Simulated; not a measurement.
# CrRb2F6, a composed functional: a self-consistent calculation at fixed positions

Program: an electronic-structure code (development build), plane waves with its own PAW datasets. The cell is a slab in vacuum. It was generated, and needn't be a real material.

## Input

Lengths are in Å, energies in eV and positions fractional. Keys for the starting density, mixing and convergence are left out.

```yaml
crystal:
  lattice:
    - [6.058618, 0.0, 0.0]
    - [3.155334, 5.246965, 0.0]
    - [0.0, 0.0, 19.40132692]
  atoms:
    - { symbol: Cr, position: [0.180808, 0.149997, 0.50435806] }
    - { symbol: Rb, position: [0.478293, 0.475633, 0.56188564] }
    - { symbol: Rb, position: [0.832753, 0.825128, 0.43811436] }
    - { symbol: F, position: [0.448568, 0.999205, 0.55634776] }
    - { symbol: F, position: [0.304889, 0.28856, 0.45439435] }
    - { symbol: F, position: [0.898238, 0.293803, 0.45203292] }
    - { symbol: F, position: [0.040615, 0.004127, 0.55967191] }
    - { symbol: F, position: [0.045475, 0.407193, 0.55869406] }
    - { symbol: F, position: [0.307059, 0.886809, 0.44670947] }
kpoints:
  mp_grid: { grid: [4, 4, 1], shift: [0.5, 0.5, 0.0] }
magnetization:
  spin_polarized: false
scf:
  occupations: { method: fermi_dirac }
  lower_state_search: "off"
hamiltonian:
  pseudopotentials: { kind: paw }
  xc: { exchange: r2scan, correlation: pbesol }
efield:
  axis: 3
  dipole_correction: true
  amplitude: -0.217
basis:
  ecutwfc: 500
```

## Result

- Free energy: -14830.8010 eV per cell, -1647.8668 eV per atom (its zero depends on the PAW datasets)
- Energy extrapolated to zero smearing: -14830.6133 eV per cell
- Valence electrons: 74
- k-points at the start of the run: 8
- Spin: not polarised

Electrons near each atom are the smooth valence density's integral over a sphere (radii in Å: Cr 1.40, Rb 1.40, F 0.96). The spheres may overlap, only waves up to 11 Å⁻¹ are summed, and the values aren't ionic charges.

| Atom | Electrons |
|---|---|
| Cr 1 | 16.62 |
| Rb 2 | 7.46 |
| Rb 3 | 7.45 |
| F 4 | 6.81 |
| F 5 | 6.83 |
| F 6 | 6.79 |
| F 7 | 6.76 |
| F 8 | 6.82 |
| F 9 | 6.79 |

Long-wave Fourier components of the smooth valence density, as the integral over the cell of the density times exp(-iG·r), in electrons:

| h k l | d, Å | Re | Im |
|---|---|---|---|
| 0 0 1 | 19.401 | -69.5 | 1.59 |
| 0 0 2 | 9.701 | 57.2 | -2.69 |
| 0 0 3 | 6.467 | -39.5 | 2.96 |
| 1 1 0 | 5.301 | -9.95 | -17.5 |
| 0 1 0 | 5.247 | 12.7 | -16.8 |
| 1 0 0 | 5.192 | 8.90 | -19.8 |
| 1 1 1 | 5.114 | 10.6 | 18.6 |
| 1 1 -1 | 5.114 | 8.86 | 15.5 |
| 0 1 1 | 5.065 | -10.4 | 15.2 |
| 0 1 -1 | 5.065 | -14.1 | 17.7 |
| 1 0 1 | 5.016 | -6.48 | 18.0 |
| 1 0 -1 | 5.016 | -10.7 | 20.4 |
| 0 0 4 | 4.850 | 20.0 | -2.30 |
| 1 1 2 | 4.652 | -10.6 | -18.3 |

This state isn't known to be the ground state. Spin polarisation was switched off, and a magnetic state may lie much lower.
